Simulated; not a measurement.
# SLu, PBE: a self-consistent calculation at fixed positions

Program: an electronic-structure code (development build), plane waves with its own PAW datasets. The cell is a known structure type with other elements put in, then strained and with its atoms displaced. It was generated, and needn't be a real material.

## Input

Lengths are in Å, energies in eV and positions fractional. Keys for the starting density, mixing and convergence are left out.

```yaml
crystal:
  lattice:
    - [-0.025545, 2.706649, 2.702141]
    - [2.692685, -0.019494, 2.696091]
    - [2.672848, 2.680762, 0.000342]
  atoms:
    - { symbol: S, position: [0.515262, 0.493843, 0.495309] }
    - { symbol: Lu, position: [0.020286, 0.986615, 0.005605] }
kpoints:
  mp_grid: { grid: [6, 6, 6], shift: [0.0, 0.0, 0.5] }
magnetization:
  spin_polarized: false
scf:
  occupations: { method: fermi_dirac }
  lower_state_search: "off"
hamiltonian:
  pseudopotentials: { kind: paw }
  xc: pbe
basis:
  ecutwfc: 420
```

## Result

- Free energy: -15638.1251 eV per cell, -7819.0625 eV per atom (its zero depends on the PAW datasets)
- Energy extrapolated to zero smearing: -15638.1122 eV per cell
- Valence electrons: 31
- k-points at the start of the run: 108
- Spin: not polarised

Electrons near each atom are the smooth valence density's integral over a sphere (radii in Å: S 1.32, Lu 1.40). The spheres may overlap, only waves up to 11 Å⁻¹ are summed, and the values aren't ionic charges.

| Atom | Electrons |
|---|---|
| S 1 | 5.56 |
| Lu 2 | 23.00 |

Long-wave Fourier components of the smooth valence density, as the integral over the cell of the density times exp(-iG·r), in electrons:

| h k l | d, Å | Re | Im |
|---|---|---|---|
| 1 0 0 | 3.139 | 14.7 | -1.97 |
| 0 1 0 | 3.130 | 14.7 | 1.37 |
| 1 1 1 | 3.100 | 14.7 | -1.30 |
| 0 0 1 | 3.099 | 14.7 | -0.71 |
| 1 0 1 | 2.703 | 18.0 | -2.75 |
| 1 1 0 | 2.699 | 18.2 | -0.82 |
| 0 1 1 | 2.695 | 18.2 | 0.93 |
| 1 -1 0 | 1.925 | 12.4 | -2.62 |
| 2 1 1 | 1.912 | 12.3 | -2.52 |
| 1 0 -1 | 1.909 | 12.5 | -1.18 |
| 0 1 -1 | 1.908 | 12.5 | 1.42 |
| 1 2 1 | 1.905 | 12.5 | 0.07 |
| 1 1 2 | 1.893 | 12.3 | -1.34 |
| 2 0 1 | 1.638 | 9.30 | -2.79 |

This state isn't known to be the ground state.
